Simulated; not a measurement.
# ErAsNi9Hg9, a composed functional: a self-consistent calculation at fixed positions

Program: an electronic-structure code (development build), plane waves with its own PAW datasets. The cell is a stack of two films. It was generated, and needn't be a real material.

## Input

Lengths are in Å, energies in eV and positions fractional. Keys for the starting density, mixing and convergence are left out.

```yaml
crystal:
  lattice:
    - [4.12501, 0.067551, -0.011216]
    - [2.122047, 3.706117, 0.016838]
    - [-0.055444, 0.125882, 20.799382]
  atoms:
    - { symbol: Er, position: [0.670247, 0.735096, 0.114633] }
    - { symbol: As, position: [0.035695, 0.087492, 0.043159] }
    - { symbol: Ni, position: [0.033961, 0.688969, 0.243017] }
    - { symbol: Ni, position: [0.730484, 0.324029, 0.322462] }
    - { symbol: Ni, position: [0.399255, 0.034124, 0.422055] }
    - { symbol: Ni, position: [0.044525, 0.720218, 0.511247] }
    - { symbol: Ni, position: [0.66855, 0.415978, 0.602515] }
    - { symbol: Ni, position: [0.347114, 0.074087, 0.689137] }
    - { symbol: Ni, position: [0.014164, 0.766794, 0.778621] }
    - { symbol: Ni, position: [0.668671, 0.483857, 0.872736] }
    - { symbol: Ni, position: [0.307526, 0.159938, 0.96661] }
    - { symbol: Hg, position: [0.723085, 0.300328, 0.199451] }
    - { symbol: Hg, position: [0.435678, 0.938767, 0.285368] }
    - { symbol: Hg, position: [0.066953, 0.656775, 0.377671] }
    - { symbol: Hg, position: [0.728459, 0.353933, 0.462933] }
    - { symbol: Hg, position: [0.371576, 0.04967, 0.556002] }
    - { symbol: Hg, position: [0.003826, 0.737159, 0.645912] }
    - { symbol: Hg, position: [0.673878, 0.439103, 0.73187] }
    - { symbol: Hg, position: [0.292345, 0.107476, 0.825501] }
    - { symbol: Hg, position: [0.971381, 0.821964, 0.914974] }
kpoints:
  mp_grid: { grid: [5, 5, 1], shift: [0.0, 0.0, 0.5] }
magnetization:
  spin_polarized: false
scf:
  occupations: { method: fermi_dirac }
  lower_state_search: "off"
hamiltonian:
  pseudopotentials: { kind: paw }
  xc: { exchange: { b88: 0.77, rpw86: 0.23 }, correlation: lda }
basis:
  ecutwfc: 420
```

## Result

- Free energy: -195678.0398 eV per cell, -9783.9020 eV per atom (its zero depends on the PAW datasets)
- Energy extrapolated to zero smearing: -195677.6225 eV per cell
- Valence electrons: 379
- k-points at the start of the run: 13
- Spin: not polarised

Electrons near each atom are the smooth valence density's integral over a sphere (radii in Å: Er 1.40, As 1.40, Ni 1.38, Hg 1.40). The spheres may overlap, only waves up to 11 Å⁻¹ are summed, and the values aren't ionic charges.

| Atom | Electrons |
|---|---|
| Er 1 | 20.22 |
| As 2 | 14.45 |
| Ni 3 | 17.97 |
| Ni 4 | 17.87 |
| Ni 5 | 17.85 |
| Ni 6 | 17.77 |
| Ni 7 | 17.81 |
| Ni 8 | 17.85 |
| Ni 9 | 17.79 |
| Ni 10 | 17.78 |
| Ni 11 | 17.79 |
| Hg 12 | 19.02 |
| Hg 13 | 19.02 |
| Hg 14 | 18.92 |
| Hg 15 | 18.94 |
| Hg 16 | 18.95 |
| Hg 17 | 19.00 |
| Hg 18 | 18.99 |
| Hg 19 | 18.92 |
| Hg 20 | 18.87 |

Long-wave Fourier components of the smooth valence density, as its integral over the cell times exp(-iG·r), in electrons:

| h k l | d, Å | Re | Im |
|---|---|---|---|
| 0 0 1 | 20.798 | -36.3 | 15.5 |
| 0 0 2 | 10.399 | -20.5 | 19.7 |
| 0 0 3 | 6.933 | -1.45 | 16.9 |
| 0 0 4 | 5.199 | 1.01 | 4.50 |
| 0 0 5 | 4.160 | -12.5 | -10.8 |
| 0 1 0 | 3.671 | 11.7 | 9.70 |
| 1 1 0 | 3.646 | -5.53 | -15.6 |
| 0 1 1 | 3.622 | 16.7 | 1.76 |
| 0 1 -1 | 3.607 | 10.4 | -3.52 |
| 1 1 1 | 3.592 | -4.44 | -18.8 |
| 1 1 -1 | 3.591 | -6.90 | -13.3 |
| 1 0 0 | 3.546 | 8.33 | 16.4 |
| 1 0 -1 | 3.502 | -12.2 | -0.22 |
| 1 0 1 | 3.489 | 32.4 | 6.80 |

This state isn't known to be the ground state.
